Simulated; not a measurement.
# AgO2, B3LYP: a self-consistent calculation at fixed positions

Program: an electronic-structure code (development build), plane waves with its own PAW datasets. The system is an isolated atom, molecule or cluster in a periodic box.

## Input

Lengths are in Å, energies in eV and positions fractional. Keys for the starting density, mixing and convergence are left out.

```yaml
crystal:
  lattice:
    - [8.175997, 0.0, 0.0]
    - [0.0, 10.194225, 0.0]
    - [0.0, 0.0, 9.657827]
  atoms:
    - { symbol: Ag, position: [0.52289291, 0.554264263, 0.418301015] }
    - { symbol: O, position: [0.502596099, 0.617349431, 0.596096947] }
    - { symbol: O, position: [0.47710709, 0.382650569, 0.403903053] }
kpoints:
  mp_grid: { grid: [1, 1, 1], shift: [0, 0, 0] }
magnetization:
  spin_polarized: false
scf:
  occupations: { method: cold, width: 0.1996 }
hamiltonian:
  pseudopotentials: { kind: paw }
  xc: b3lyp
total_charge: 1
basis:
  ecutwfc: 420
```

## Result

- Free energy: -8723.1458 eV per cell, -2907.7153 eV per atom (its zero depends on the PAW datasets)
- Valence electrons: 30
- k-points at the start of the run: 1
- Spin: not polarised

Electrons near each atom are the smooth valence density's integral over a sphere (radii in Å: Ag 1.40, O 0.95). The spheres may overlap, only waves up to 11 Å⁻¹ are summed, and the values aren't ionic charges.

| Atom | Electrons |
|---|---|
| Ag 1 | 18.30 |
| O 2 | 5.25 |
| O 3 | 5.29 |

Long-wave Fourier components of the smooth valence density, as its integral over the cell times exp(-iG·r), in electrons:

| h k l | d, Å | Re | Im |
|---|---|---|---|
| 0 1 0 | 10.194 | -25.0 | 5.74 |
| 0 0 1 | 9.658 | -24.7 | -8.42 |
| 1 0 0 | 8.176 | -28.3 | 1.68 |
| 0 1 1 | 7.011 | 19.1 | 2.84 |
| 0 1 -1 | 7.011 | 22.2 | -12.5 |
| 1 1 0 | 6.378 | 22.2 | -7.11 |
| 1 -1 0 | 6.378 | 25.0 | 3.76 |
| 1 0 1 | 6.240 | 23.9 | 6.43 |
| 1 0 -1 | 6.240 | 22.6 | -9.34 |
| 1 1 1 | 5.322 | -17.5 | -0.57 |
| 1 1 -1 | 5.322 | -19.1 | 12.6 |
| 1 -1 1 | 5.322 | -22.8 | -11.0 |
| 1 -1 -1 | 5.322 | -18.4 | 4.67 |
| 0 2 0 | 5.097 | 13.3 | -9.79 |

A later search on this cell and these settings reached a state 116 meV per atom lower, so the state above isn't the ground state.
